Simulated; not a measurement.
# SnLiMgPd, PBE: a self-consistent calculation at fixed positions

Program: an electronic-structure code (development build), plane waves with its own PAW datasets. The cell is strained, with displaced atoms. It was generated, and needn't be a real material.

## Input

Lengths are in Å, energies in eV and positions fractional. Keys for the starting density, mixing and convergence are left out.

```yaml
crystal:
  lattice:
    - [0.041743, 3.122801, 3.179338]
    - [3.172494, 0.038734, 3.182347]
    - [3.24234, 3.195655, -0.031112]
  atoms:
    - { symbol: Sn, position: [0.998153, 0.914409, 0.987833] }
    - { symbol: Li, position: [0.709747, 0.745489, 0.858232] }
    - { symbol: Mg, position: [0.566878, 0.445226, 0.441141] }
    - { symbol: Pd, position: [0.263775, 0.225753, 0.255395] }
kpoints:
  mp_grid: { grid: [5, 5, 5], shift: [0.0, 0.5, 0.5] }
magnetization:
  spin_polarized: false
scf:
  occupations: { method: fermi_dirac, width: 0.0331 }
  lower_state_search: "off"
hamiltonian:
  pseudopotentials: { kind: paw }
  xc: pbe
basis:
  ecutwfc: 420
```

## Result

- Free energy: -15126.2145 eV per cell, -3781.5536 eV per atom (its zero depends on the PAW datasets)
- Energy extrapolated to zero smearing: -15126.2105 eV per cell
- Valence electrons: 45
- k-points at the start of the run: 63
- Spin: not polarised

Electrons near each atom are the smooth valence density's integral over a sphere (radii in Å: Sn 1.40, Li 1.40, Mg 1.40, Pd 1.40). The spheres may overlap, only waves up to 11 Å⁻¹ are summed, and the values aren't ionic charges.

| Atom | Electrons |
|---|---|
| Sn 1 | 12.53 |
| Li 2 | 3.31 |
| Mg 3 | 9.20 |
| Pd 4 | 17.53 |

Long-wave Fourier components of the smooth valence density, as the integral over the cell of the density times exp(-iG·r), in electrons:

| h k l | d, Å | Re | Im |
|---|---|---|---|
| 0 0 1 | 3.732 | 3.27 | -14.0 |
| 1 1 1 | 3.684 | -0.92 | 14.9 |
| 0 1 0 | 3.624 | 2.83 | -8.81 |
| 1 0 0 | 3.619 | 0.77 | -7.97 |
| 1 1 0 | 3.196 | 0.52 | 2.59 |
| 0 1 1 | 3.185 | -1.13 | 9.53 |
| 1 0 1 | 3.138 | 1.93 | 2.65 |
| 1 1 2 | 2.276 | 19.0 | 6.38 |
| 1 0 -1 | 2.266 | 20.0 | -3.97 |
| 0 1 -1 | 2.251 | 21.2 | 5.14 |
| 1 2 1 | 2.247 | 17.2 | 10.2 |
| 2 1 1 | 2.228 | 20.8 | 2.07 |
| 1 -1 0 | 2.197 | 19.1 | -8.75 |
| 0 1 2 | 1.944 | -0.76 | 4.88 |

This state isn't known to be the ground state.
